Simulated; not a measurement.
# S2CuSc, revPBE +U with spin-orbit coupling: a self-consistent calculation at fixed positions

Program: an electronic-structure code (development build), plane waves with its own PAW datasets. The cell is strained, with displaced atoms. It was generated, and needn't be a real material.

## Input

Lengths are in Å, energies in eV and positions fractional. Keys for the starting density, mixing and convergence are left out.

```yaml
crystal:
  lattice:
    - [1.847871, 3.173599, 0.000869]
    - [-1.849951, 3.1748, -0.001586]
    - [0.004009, -0.000676, 6.037927]
  atoms:
    - { symbol: S, position: [0.282569, 0.361615, 0.776416] }
    - { symbol: S, position: [0.742822, 0.63349, 0.246878] }
    - { symbol: Cu, position: [0.329477, 0.330728, 0.383316], spin: 1, spin_axis: [0.00066, -0.00011, 1.0] }
    - { symbol: Sc, position: [0.02152, 0.031146, 0.973602] }
kpoints:
  mp_grid: { grid: [6, 6, 3], shift: [0.5, 0.0, 0.0] }
magnetization:
  noncollinear: true
  spin_orbit: true
scf:
  occupations: { method: fermi_dirac }
hamiltonian:
  pseudopotentials: { kind: paw_fr }
  xc: revpbe
  hubbard:
    projectors: all-electron-ortho-atomic
    sites: [{ species: Cu, l: d, u_eff: 6.86 }]
basis:
  ecutwfc: 420
```

## Result

- Free energy: -10581.0064 eV per cell, -2645.2516 eV per atom (its zero depends on the PAW datasets)
- Energy extrapolated to zero smearing: -10581.0063 eV per cell
- Valence electrons: 42
- k-points at the start of the run: 108
- Spin: spinor wavefunctions, with every site's spin moment under 0.01 μB

Electrons near each atom are the smooth valence density's integral over a sphere (radii in Å: S 1.32, Cu 1.40, Sc 1.40). The spheres may overlap, only waves up to 11 Å⁻¹ are summed, and the values aren't ionic charges.

| Atom | Electrons |
|---|---|
| S 1 | 5.59 |
| S 2 | 5.68 |
| Cu 3 | 18.92 |
| Sc 4 | 9.80 |

Eigenvalues of the Hubbard occupation matrices (spin and orbital together):

- Cu 3 3d: 0.97 0.97 0.98 0.98 0.99 0.99 0.99 0.99 0.99 0.99

Long-wave Fourier components of the smooth valence density, as the integral over the cell of the density times exp(-iG·r), in electrons:

| h k l | d, Å | Re | Im |
|---|---|---|---|
| 0 0 1 | 6.038 | -3.08 | -10.3 |
| 0 1 0 | 3.196 | -4.72 | -14.5 |
| 1 0 0 | 3.194 | -1.32 | -14.0 |
| 1 1 0 | 3.174 | -5.73 | 10.7 |
| 0 0 2 | 3.019 | 2.31 | 17.5 |
| 0 1 -1 | 2.826 | 15.1 | 2.08 |
| 1 0 1 | 2.825 | 7.31 | 13.3 |
| 0 1 1 | 2.823 | 6.00 | 13.4 |
| 1 0 -1 | 2.822 | 14.3 | 2.97 |
| 1 1 -1 | 2.810 | 5.95 | -16.7 |
| 1 1 1 | 2.809 | 15.7 | -4.28 |
| 0 1 -2 | 2.196 | -6.17 | 2.72 |
| 1 0 2 | 2.195 | 15.6 | -6.13 |
| 0 1 2 | 2.193 | 16.6 | -6.61 |

This state isn't known to be the ground state.
